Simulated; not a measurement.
# Co5Nd, PBE: a self-consistent calculation at fixed positions

Program: an electronic-structure code (development build), plane waves with its own PAW datasets. The cell is a known structure type with other elements put in, at an estimated volume. It was generated, and needn't be a real material.

## Input

Lengths are in Å, energies in eV and positions fractional. Keys for the starting density, mixing and convergence are left out.

```yaml
crystal:
  lattice:
    - [5.039436, 0.0, 0.0]
    - [-2.519718, 4.36428, 0.0]
    - [0.0, 0.0, 4.100458]
  atoms:
    - { symbol: Co, position: [0.5, 0.0, 0.5] }
    - { symbol: Co, position: [0.5, 0.5, 0.5] }
    - { symbol: Co, position: [0.0, 0.5, 0.5] }
    - { symbol: Co, position: [0.3333, 0.6667, 0.0] }
    - { symbol: Co, position: [0.6666, 0.3333, 0.0] }
    - { symbol: Nd, position: [0.0, 0.0, 0.0] }
kpoints:
  mp_grid: { grid: [4, 4, 5], shift: [0.0, 0.0, 0.5] }
magnetization:
  spin_polarized: false
scf:
  occupations: { method: gaussian, width: 0.159 }
  lower_state_search: "off"
hamiltonian:
  pseudopotentials: { kind: paw }
  xc: pbe
basis:
  ecutwfc: 420
```

## Result

- Free energy: -32959.7145 eV per cell, -5493.2857 eV per atom (its zero depends on the PAW datasets)
- Energy extrapolated to zero smearing: -32959.5827 eV per cell
- Valence electrons: 99
- k-points at the start of the run: 21
- Spin: not polarised

Electrons near each atom are the smooth valence density's integral over a sphere (radii in Å: Co 1.39, Nd 1.40). The spheres may overlap, only waves up to 11 Å⁻¹ are summed, and the values aren't ionic charges.

| Atom | Electrons |
|---|---|
| Co 1 | 16.77 |
| Co 2 | 16.77 |
| Co 3 | 16.77 |
| Co 4 | 16.72 |
| Co 5 | 16.72 |
| Nd 6 | 11.59 |

Long-wave Fourier components of the smooth valence density, as its integral over the cell times exp(-iG·r), in electrons:

| h k l | d, Å | Re | Im |
|---|---|---|---|
| 0 1 0 | 4.364 | -19.8 | 0.00 |
| 1 0 0 | 4.364 | -19.8 | 0.00 |
| 1 -1 0 | 4.364 | -19.8 | 0.00 |
| 0 0 1 | 4.101 | -5.28 | 0.00 |
| 0 1 1 | 2.988 | 6.47 | 0.00 |
| 0 1 -1 | 2.988 | 6.47 | 0.00 |
| 1 0 1 | 2.988 | 6.46 | 0.00 |
| 1 0 -1 | 2.988 | 6.46 | 0.00 |
| 1 -1 1 | 2.988 | 6.46 | 0.00 |
| 1 -1 -1 | 2.988 | 6.46 | 0.00 |
| 1 1 0 | 2.520 | 16.3 | 0.01 |
| 1 -2 0 | 2.520 | 16.3 | 0.01 |
| 2 -1 0 | 2.520 | 16.3 | 0.01 |
| 0 2 0 | 2.182 | 24.2 | 0.00 |

This state isn't known to be the ground state.
